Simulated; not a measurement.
# OH2, r2SCAN: a self-consistent calculation at fixed positions

Program: an electronic-structure code (development build), plane waves with its own PAW datasets. The system is an isolated atom, molecule or cluster in a periodic box.

## Input

Lengths are in Å, energies in eV and positions fractional. Keys for the starting density, mixing and convergence are left out.

```yaml
crystal:
  lattice:
    - [9.958803, 0.0, 0.0]
    - [0.0, 9.592903, 0.0]
    - [0.0, 0.0, 9.489153]
  atoms:
    - { symbol: O, position: [0.510945063, 0.528809981, 0.541522795] }
    - { symbol: H, position: [0.563144264, 0.453518641, 0.511750437] }
    - { symbol: H, position: [0.436855736, 0.546481359, 0.458477205] }
kpoints:
  mp_grid: { grid: [1, 1, 1], shift: [0.0, 0.0, 0.0] }
magnetization:
  spin_polarized: false
scf:
  occupations: { method: methfessel_paxton, width: 0.0156 }
  lower_state_search: "off"
hamiltonian:
  pseudopotentials: { kind: paw }
  xc: r2scan
basis:
  ecutwfc: 500
```

## Result

- Free energy: -599.9990 eV per cell, -199.9997 eV per atom (its zero depends on the PAW datasets)
- Energy extrapolated to zero smearing: -599.9990 eV per cell
- Valence electrons: 8
- k-points at the start of the run: 1
- Spin: not polarised

Electrons near each atom are the smooth valence density's integral over a sphere (radii in Å: O 0.95, H 0.66). The spheres may overlap, only waves up to 11 Å⁻¹ are summed, and the values aren't ionic charges.

| Atom | Electrons |
|---|---|
| O 1 | 5.90 |
| H 2 | 1.15 |
| H 3 | 0.78 |

Long-wave Fourier components of the smooth valence density, as its integral over the cell times exp(-iG·r), in electrons:

| h k l | d, Å | Re | Im |
|---|---|---|---|
| 1 0 0 | 9.959 | -7.61 | 0.43 |
| 0 1 0 | 9.593 | -7.53 | 1.15 |
| 0 0 1 | 9.489 | -7.45 | 1.52 |
| 1 1 0 | 6.909 | 7.18 | -1.51 |
| 1 -1 0 | 6.909 | 7.15 | 0.70 |
| 1 0 1 | 6.870 | 6.92 | -1.88 |
| 1 0 -1 | 6.870 | 7.24 | 1.06 |
| 0 1 1 | 6.746 | 6.79 | -2.50 |
| 0 1 -1 | 6.746 | 7.24 | 0.37 |
| 1 1 1 | 5.585 | -6.33 | 2.77 |
| 1 1 -1 | 5.585 | -7.06 | 0.05 |
| 1 -1 1 | 5.585 | -6.73 | 0.79 |
| 1 -1 -1 | 5.585 | -6.59 | -2.06 |
| 2 0 0 | 4.979 | 6.57 | -0.78 |

This state isn't known to be the ground state.
